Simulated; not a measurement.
# As2Rh2K2, PBE: a self-consistent calculation at fixed positions

Program: an electronic-structure code (development build), plane waves with its own PAW datasets. The cell is a known structure type with other elements put in, at an estimated volume. It was generated, and needn't be a real material.

## Input

Lengths are in Å, energies in eV and positions fractional. Keys for the starting density, mixing and convergence are left out.

```yaml
crystal:
  lattice:
    - [2.132277, 3.693212, 0.0]
    - [-2.132277, 3.693212, 0.0]
    - [0.0, 0.0, 9.441455]
  atoms:
    - { symbol: As, position: [0.3333, 0.3334, 0.25] }
    - { symbol: As, position: [0.6666, 0.6667, 0.75] }
    - { symbol: Rh, position: [0.3333, 0.3334, 0.75] }
    - { symbol: Rh, position: [0.6666, 0.6667, 0.25] }
    - { symbol: K, position: [0.0, 0.0, 0.0] }
    - { symbol: K, position: [0.0, 0.0, 0.5] }
kpoints:
  mp_grid: { grid: [5, 5, 2], shift: [0.0, 0.0, 0.0] }
magnetization:
  spin_polarized: false
scf:
  occupations: { method: cold, width: 0.0136 }
  lower_state_search: "off"
hamiltonian:
  pseudopotentials: { kind: paw }
  xc: pbe
basis:
  ecutwfc: 420
```

## Result

- Free energy: -25594.7166 eV per cell, -4265.7861 eV per atom (its zero depends on the PAW datasets)
- Energy extrapolated to zero smearing: -25594.7164 eV per cell
- Valence electrons: 82
- k-points at the start of the run: 18
- Spin: not polarised

Electrons near each atom are the smooth valence density's integral over a sphere (radii in Å: As 1.40, Rh 1.40, K 1.40). The spheres may overlap, only waves up to 11 Å⁻¹ are summed, and the values aren't ionic charges.

| Atom | Electrons |
|---|---|
| As 1 | 14.15 |
| As 2 | 14.15 |
| Rh 3 | 16.21 |
| Rh 4 | 16.21 |
| K 5 | 7.88 |
| K 6 | 7.88 |

Long-wave Fourier components of the smooth valence density, as its integral over the cell times exp(-iG·r), in electrons:

| h k l | d, Å | Re | Im |
|---|---|---|---|
| 0 0 2 | 4.721 | -39.3 | 0.00 |
| 0 1 0 | 3.693 | -11.9 | 0.01 |
| 1 0 0 | 3.693 | -11.9 | -0.01 |
| 1 1 0 | 3.693 | -11.8 | 0.00 |
| 0 1 1 | 3.439 | 1.75 | 0.00 |
| 0 1 -1 | 3.439 | -1.75 | 0.00 |
| 1 0 1 | 3.439 | 1.75 | 0.00 |
| 1 0 -1 | 3.439 | -1.75 | 0.00 |
| 1 1 1 | 3.439 | -1.75 | 0.00 |
| 1 1 -1 | 3.439 | 1.75 | 0.00 |
| 0 1 2 | 2.909 | 30.0 | -0.01 |
| 0 1 -2 | 2.909 | 30.0 | -0.01 |
| 1 0 2 | 2.909 | 30.0 | 0.01 |
| 1 0 -2 | 2.909 | 30.0 | 0.01 |

This state isn't known to be the ground state.
